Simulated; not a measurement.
# Ru4La2, r2SCAN with spin-orbit coupling: a self-consistent calculation at fixed positions

Program: an electronic-structure code (development build), plane waves with its own PAW datasets. The cell is a known structure type with other elements put in, then strained and with its atoms displaced. It was generated, and needn't be a real material.

## Input

Lengths are in Å, energies in eV and positions fractional. Keys for the starting density, mixing and convergence are left out.

```yaml
crystal:
  lattice:
    - [0.024172, 3.963841, 3.913711]
    - [3.886224, 0.069197, 3.868687]
    - [3.89921, 3.931802, 0.056211]
  atoms:
    - { symbol: Ru, position: [0.610656, 0.623499, 0.640249] }
    - { symbol: Ru, position: [0.109808, 0.650247, 0.617188] }
    - { symbol: Ru, position: [0.613079, 0.645034, 0.12097] }
    - { symbol: Ru, position: [0.619914, 0.133904, 0.617202] }
    - { symbol: La, position: [0.996954, 0.998138, 0.997275] }
    - { symbol: La, position: [0.231045, 0.251185, 0.251784] }
kpoints:
  mp_grid: { grid: [4, 4, 4], shift: [0.0, 0.5, 0.0] }
magnetization:
  noncollinear: true
  spin_orbit: true
scf:
  occupations: { method: fermi_dirac }
hamiltonian:
  pseudopotentials: { kind: paw_fr }
  xc: r2scan
basis:
  ecutwfc: 500
```

## Result

- Free energy: -36038.8509 eV per cell, -6006.4751 eV per atom (its zero depends on the PAW datasets)
- Energy extrapolated to zero smearing: -36038.7224 eV per cell
- Valence electrons: 86
- k-points at the start of the run: 32
- Spin: spinor wavefunctions, with every site's spin moment under 0.01 μB

Electrons near each atom are the smooth valence density's integral over a sphere (radii in Å: Ru 1.40, La 1.40). The spheres may overlap, only waves up to 11 Å⁻¹ are summed, and the values aren't ionic charges.

| Atom | Electrons |
|---|---|
| Ru 1 | 15.14 |
| Ru 2 | 15.16 |
| Ru 3 | 15.15 |
| Ru 4 | 15.15 |
| La 5 | 8.34 |
| La 6 | 8.35 |

Long-wave Fourier components of the smooth valence density, as its integral over the cell times exp(-iG·r), in electrons:

| h k l | d, Å | Re | Im |
|---|---|---|---|
| 1 1 1 | 4.544 | -12.0 | -10.7 |
| 1 0 0 | 4.506 | -11.2 | 10.4 |
| 0 0 1 | 4.457 | -11.0 | 11.4 |
| 0 1 0 | 4.438 | -9.06 | 13.0 |
| 1 0 1 | 3.912 | -1.97 | -0.57 |
| 0 1 1 | 3.881 | -1.04 | 0.31 |
| 1 1 0 | 3.862 | 1.63 | -0.43 |
| 2 1 1 | 2.785 | 6.74 | 0.35 |
| 1 1 2 | 2.768 | 6.69 | 2.32 |
| 1 -1 0 | 2.742 | 6.66 | -0.10 |
| 1 2 1 | 2.741 | 6.31 | -2.17 |
| 1 0 -1 | 2.734 | 6.35 | 1.06 |
| 0 1 -1 | 2.713 | 6.34 | 1.35 |
| 2 1 2 | 2.378 | 14.0 | -12.2 |

A later search on this cell and these settings reached a lower state, so the state above isn't the ground state.
